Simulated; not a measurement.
# Ni2As2Gd, a composed functional: a self-consistent calculation at fixed positions

Program: an electronic-structure code (development build), plane waves with its own PAW datasets. The cell is a known structure type with other elements put in, at an estimated volume. It was generated, and needn't be a real material.

## Input

Lengths are in Å, energies in eV and positions fractional. Keys for the starting density, mixing and convergence are left out.

```yaml
crystal:
  lattice:
    - [0.0, 4.01092253, 0.0]
    - [4.01092253, 0.0, 0.0]
    - [2.00546076, 2.00546076, -4.8838195]
  atoms:
    - { symbol: Ni, position: [0.75, 0.25, 0.5] }
    - { symbol: Ni, position: [0.25, 0.75, 0.5] }
    - { symbol: As, position: [0.375, 0.375, 0.25] }
    - { symbol: As, position: [0.625, 0.625, 0.75] }
    - { symbol: Gd, position: [0.0, 0.0, 0.0] }
kpoints:
  mp_grid: { grid: [5, 5, 4], shift: [0.0, 0.0, 0.5] }
magnetization:
  spin_polarized: false
scf:
  occupations: { method: methfessel_paxton, width: 0.0653 }
  lower_state_search: "off"
hamiltonian:
  pseudopotentials: { kind: paw }
  xc:
    exchange: { pbe: { weight: 1.0, kappa: 0.942, mu: 0.2784 } }
    correlation: pbesol
basis:
  ecutwfc: 420
```

## Result

- Free energy: -30939.3420 eV per cell, -6187.8684 eV per atom (its zero depends on the PAW datasets)
- Energy extrapolated to zero smearing: -30939.3429 eV per cell
- Valence electrons: 84
- k-points at the start of the run: 30
- Spin: not polarised

Electrons near each atom are the smooth valence density's integral over a sphere (radii in Å: Ni 1.38, As 1.40, Gd 1.40). The spheres may overlap, only waves up to 11 Å⁻¹ are summed, and the values aren't ionic charges.

| Atom | Electrons |
|---|---|
| Ni 1 | 17.94 |
| Ni 2 | 17.94 |
| As 3 | 14.50 |
| As 4 | 14.50 |
| Gd 5 | 15.94 |

Long-wave Fourier components of the smooth valence density, as its integral over the cell times exp(-iG·r), in electrons:

| h k l | d, Å | Re | Im |
|---|---|---|---|
| 0 0 1 | 4.884 | -17.9 | 0.00 |
| 0 1 1 | 3.710 | -3.71 | 0.00 |
| 1 0 1 | 3.710 | -3.71 | 0.00 |
| 0 1 0 | 3.710 | -3.71 | 0.00 |
| 1 0 0 | 3.710 | -3.71 | 0.00 |
| 1 -1 0 | 2.836 | 2.78 | 0.00 |
| 1 1 1 | 2.836 | 2.79 | 0.00 |
| 0 1 2 | 2.528 | 21.5 | 0.00 |
| 1 0 2 | 2.528 | 21.5 | 0.00 |
| 0 1 -1 | 2.528 | 21.5 | 0.00 |
| 1 0 -1 | 2.528 | 21.5 | 0.00 |
| 1 1 0 | 2.453 | 33.1 | 0.00 |
| 1 1 2 | 2.453 | 33.1 | 0.00 |
| 1 -1 1 | 2.453 | 33.1 | 0.00 |

A later search on this cell and these settings reached a state 1.4 meV per atom lower, so the state above isn't the ground state.
